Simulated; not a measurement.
# In8CoCe2, PBE: a self-consistent calculation at fixed positions

Program: an electronic-structure code (development build), plane waves with its own PAW datasets. The cell is a slab in vacuum. It was generated, and needn't be a real material.

## Input

Lengths are in Å, energies in eV and positions fractional. Keys for the starting density, mixing and convergence are left out.

```yaml
crystal:
  lattice:
    - [4.68061, 0.0, 0.0]
    - [0.005589, 12.661041, 0.0]
    - [0.0, 0.0, 13.039354]
  atoms:
    - { symbol: In, position: [0.001315, 0.511358, 0.081669] }
    - { symbol: In, position: [0.493004, 0.511038, 0.277339] }
    - { symbol: In, position: [0.492898, 0.699578, 0.095001] }
    - { symbol: In, position: [0.485183, 0.297487, 0.089605] }
    - { symbol: Co, position: [0.991784, 0.012265, 0.273662] }
    - { symbol: Ce, position: [0.026084, 0.704605, 0.284841] }
    - { symbol: Ce, position: [0.990676, 0.330731, 0.276881] }
    - { symbol: In, position: [0.006493, 0.881938, 0.095776] }
    - { symbol: In, position: [0.513058, 0.884969, 0.271825] }
    - { symbol: In, position: [0.998107, 0.123144, 0.081926] }
    - { symbol: In, position: [0.501657, 0.120116, 0.27294] }
kpoints:
  mp_grid: { grid: [4, 2, 1], shift: [0.0, 0.0, 0.0] }
magnetization:
  spin_polarized: false
scf:
  occupations: { method: fermi_dirac }
  lower_state_search: "off"
hamiltonian:
  pseudopotentials: { kind: paw }
  xc: pbe
basis:
  ecutwfc: 420
```

## Result

- Free energy: -63056.5168 eV per cell, -5732.4106 eV per atom (its zero depends on the PAW datasets)
- Energy extrapolated to zero smearing: -63056.0745 eV per cell
- Valence electrons: 145
- k-points at the start of the run: 6
- Spin: not polarised

Electrons near each atom are the smooth valence density's integral over a sphere (radii in Å: In 1.40, Co 1.39, Ce 1.40). The spheres may overlap, only waves up to 11 Å⁻¹ are summed, and the values aren't ionic charges.

| Atom | Electrons |
|---|---|
| In 1 | 11.31 |
| In 2 | 11.46 |
| In 3 | 11.35 |
| In 4 | 11.34 |
| Co 5 | 16.29 |
| Ce 6 | 9.28 |
| Ce 7 | 9.26 |
| In 8 | 11.36 |
| In 9 | 11.47 |
| In 10 | 11.33 |
| In 11 | 11.46 |

Long-wave Fourier components of the smooth valence density, as its integral over the cell times exp(-iG·r), in electrons:

| h k l | d, Å | Re | Im |
|---|---|---|---|
| 0 0 1 | 13.039 | 40.8 | -109 |
| 0 1 0 | 12.661 | 12.2 | 0.79 |
| 0 1 1 | 9.084 | -1.90 | -14.0 |
| 0 1 -1 | 9.084 | -4.49 | 12.7 |
| 0 0 2 | 6.520 | -40.7 | -28.9 |
| 0 2 0 | 6.330 | 10.4 | -3.18 |
| 0 1 2 | 5.796 | -14.5 | 2.79 |
| 0 1 -2 | 5.796 | -15.4 | -5.48 |
| 0 2 1 | 5.695 | -8.22 | -13.8 |
| 0 2 -1 | 5.695 | -5.23 | 10.7 |
| 1 0 0 | 4.681 | 9.82 | -1.30 |
| 0 2 2 | 4.542 | -16.3 | 8.81 |
| 0 2 -2 | 4.542 | -16.4 | -10.7 |
| 1 0 1 | 4.405 | 8.14 | -5.41 |

This state isn't known to be the ground state.
